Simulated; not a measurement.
# TaTeAu, a composed functional: a self-consistent calculation at fixed positions

Program: an electronic-structure code (development build), plane waves with its own PAW datasets. The cell is a known structure type with other elements put in, then strained and with its atoms displaced. It was generated, and needn't be a real material.

## Input

Lengths are in Å, energies in eV and positions fractional. Keys for the starting density, mixing and convergence are left out.

```yaml
crystal:
  lattice:
    - [-0.004696, 3.108959, 3.104361]
    - [3.112161, -0.01592, 3.115585]
    - [3.129339, 3.137361, -0.033098]
  atoms:
    - { symbol: Ta, position: [0.480743, 0.453493, 0.537521] }
    - { symbol: Te, position: [0.069456, 0.983265, 0.96876] }
    - { symbol: Au, position: [0.248241, 0.251419, 0.197656] }
kpoints:
  mp_grid: { grid: [3, 3, 3], shift: [0, 0, 0] }
magnetization:
  spin_polarized: false
scf:
  occupations: { method: fermi_dirac }
hamiltonian:
  pseudopotentials: { kind: paw }
  xc: { exchange: pbesol, correlation: pbesol, exx: { coeff: 0.11 } }
basis:
  ecutwfc: 420
```

## Result

The hybrid ran on the mesh above. Its free energy and density were then corrected to a 5×5×5 mesh, by adding the change that a PBEsol run showed between the two meshes.

- Free energy: -29754.2859 eV per cell, -9918.0953 eV per atom (its zero depends on the PAW datasets)
- Valence electrons: 48
- k-points at the start of the run: 14
- Spin: not polarised

Electrons near each atom are the smooth valence density's integral over a sphere (radii in Å: Ta 1.40, Te 1.40, Au 1.40). The spheres may overlap, only waves up to 11 Å⁻¹ are summed, and the values aren't ionic charges.

| Atom | Electrons |
|---|---|
| Ta 1 | 11.29 |
| Te 2 | 14.40 |
| Au 3 | 18.47 |

Long-wave Fourier components of the smooth valence density, as its integral over the cell times exp(-iG·r), in electrons:

| h k l | d, Å | Re | Im |
|---|---|---|---|
| 0 0 1 | 3.641 | 7.25 | -8.73 |
| 0 1 0 | 3.614 | 3.06 | -14.6 |
| 1 0 0 | 3.597 | 2.06 | -18.9 |
| 1 1 1 | 3.590 | -1.42 | 9.78 |
| 1 0 1 | 3.131 | 4.80 | -7.16 |
| 1 1 0 | 3.126 | 3.25 | -0.35 |
| 0 1 1 | 3.123 | 4.57 | -0.58 |
| 0 1 -1 | 2.228 | 18.3 | -1.27 |
| 1 0 -1 | 2.217 | 17.2 | -5.11 |
| 1 1 2 | 2.215 | 17.5 | 5.26 |
| 1 -1 0 | 2.207 | 18.2 | -4.03 |
| 1 2 1 | 2.202 | 18.2 | 4.28 |
| 2 1 1 | 2.197 | 17.3 | 0.36 |
| 1 0 2 | 1.898 | -1.32 | 5.83 |

This state isn't known to be the ground state.
